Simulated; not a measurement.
# Dy10Co4, a composed functional: a self-consistent calculation at fixed positions

Program: an electronic-structure code (development build), plane waves with its own PAW datasets. The cell is a known structure type with other elements put in, then strained and with its atoms displaced. It was generated, and needn't be a real material.

## Input

Lengths are in Å, energies in eV and positions fractional. Keys for the starting density, mixing and convergence are left out.

```yaml
crystal:
  lattice:
    - [-0.111619, 6.385094, -0.076722]
    - [7.817649, -3.331478, 0.118125]
    - [0.834782, 0.071573, -7.569234]
  atoms:
    - { symbol: Dy, position: [0.19001, 0.204075, 0.555106] }
    - { symbol: Dy, position: [0.087048, 0.832965, 0.936691] }
    - { symbol: Dy, position: [0.807399, 0.818023, 0.397663] }
    - { symbol: Dy, position: [0.946339, 0.154668, 0.074528] }
    - { symbol: Co, position: [0.454229, 0.20306, 0.892605] }
    - { symbol: Co, position: [0.198893, 0.786001, 0.573151] }
    - { symbol: Co, position: [0.527664, 0.775829, 0.08554] }
    - { symbol: Co, position: [0.788387, 0.211127, 0.402783] }
    - { symbol: Dy, position: [0.608293, 0.018173, 0.740097] }
    - { symbol: Dy, position: [0.378145, 0.997596, 0.239266] }
    - { symbol: Dy, position: [0.761409, 0.451444, 0.697792] }
    - { symbol: Dy, position: [0.337788, 0.583397, 0.836041] }
    - { symbol: Dy, position: [0.164701, 0.553981, 0.310902] }
    - { symbol: Dy, position: [0.68563, 0.431909, 0.213771] }
kpoints:
  mp_grid: { grid: [3, 3, 3], shift: [0.0, 0.0, 0.0] }
magnetization:
  spin_polarized: false
scf:
  occupations: { method: fermi_dirac }
  lower_state_search: "off"
hamiltonian:
  pseudopotentials: { kind: paw }
  xc:
    exchange: { pbe: { weight: 1.0, kappa: 0.911, mu: 0.1043 } }
    correlation: lda
basis:
  ecutwfc: 420
```

## Result

- Free energy: -125757.8715 eV per cell, -8982.7051 eV per atom (its zero depends on the PAW datasets)
- Energy extrapolated to zero smearing: -125754.0765 eV per cell
- Valence electrons: 268
- k-points at the start of the run: 14
- Spin: not polarised

Electrons near each atom are the smooth valence density's integral over a sphere (radii in Å: Dy 1.40, Co 1.39). The spheres may overlap, only waves up to 11 Å⁻¹ are summed, and the values aren't ionic charges.

| Atom | Electrons |
|---|---|
| Dy 1 | 17.87 |
| Dy 2 | 17.95 |
| Dy 3 | 17.88 |
| Dy 4 | 17.90 |
| Co 5 | 16.59 |
| Co 6 | 16.44 |
| Co 7 | 16.53 |
| Co 8 | 16.60 |
| Dy 9 | 18.05 |
| Dy 10 | 18.02 |
| Dy 11 | 17.98 |
| Dy 12 | 17.97 |
| Dy 13 | 18.00 |
| Dy 14 | 18.01 |

Long-wave Fourier components of the smooth valence density, as its integral over the cell times exp(-iG·r), in electrons:

| h k l | d, Å | Re | Im |
|---|---|---|---|
| 0 1 0 | 7.720 | 16.4 | 0.79 |
| 0 0 1 | 7.576 | 1.04 | -8.04 |
| 1 -1 0 | 5.977 | -35.8 | -6.36 |
| 1 0 0 | 5.820 | -9.95 | -2.13 |
| 0 1 1 | 5.699 | 8.67 | 6.09 |
| 0 1 -1 | 5.155 | 3.20 | 7.50 |
| 1 0 1 | 4.752 | -8.95 | -19.3 |
| 1 -1 -1 | 4.732 | -8.18 | 3.29 |
| 1 -1 1 | 4.654 | 17.2 | 3.95 |
| 1 0 -1 | 4.490 | -39.2 | 6.45 |
| 1 -2 0 | 4.082 | 8.09 | 6.45 |
| 1 1 0 | 3.934 | 22.4 | -3.16 |
| 0 2 0 | 3.860 | -15.5 | -7.09 |
| 0 0 2 | 3.788 | -13.9 | 10.6 |

This state isn't known to be the ground state.
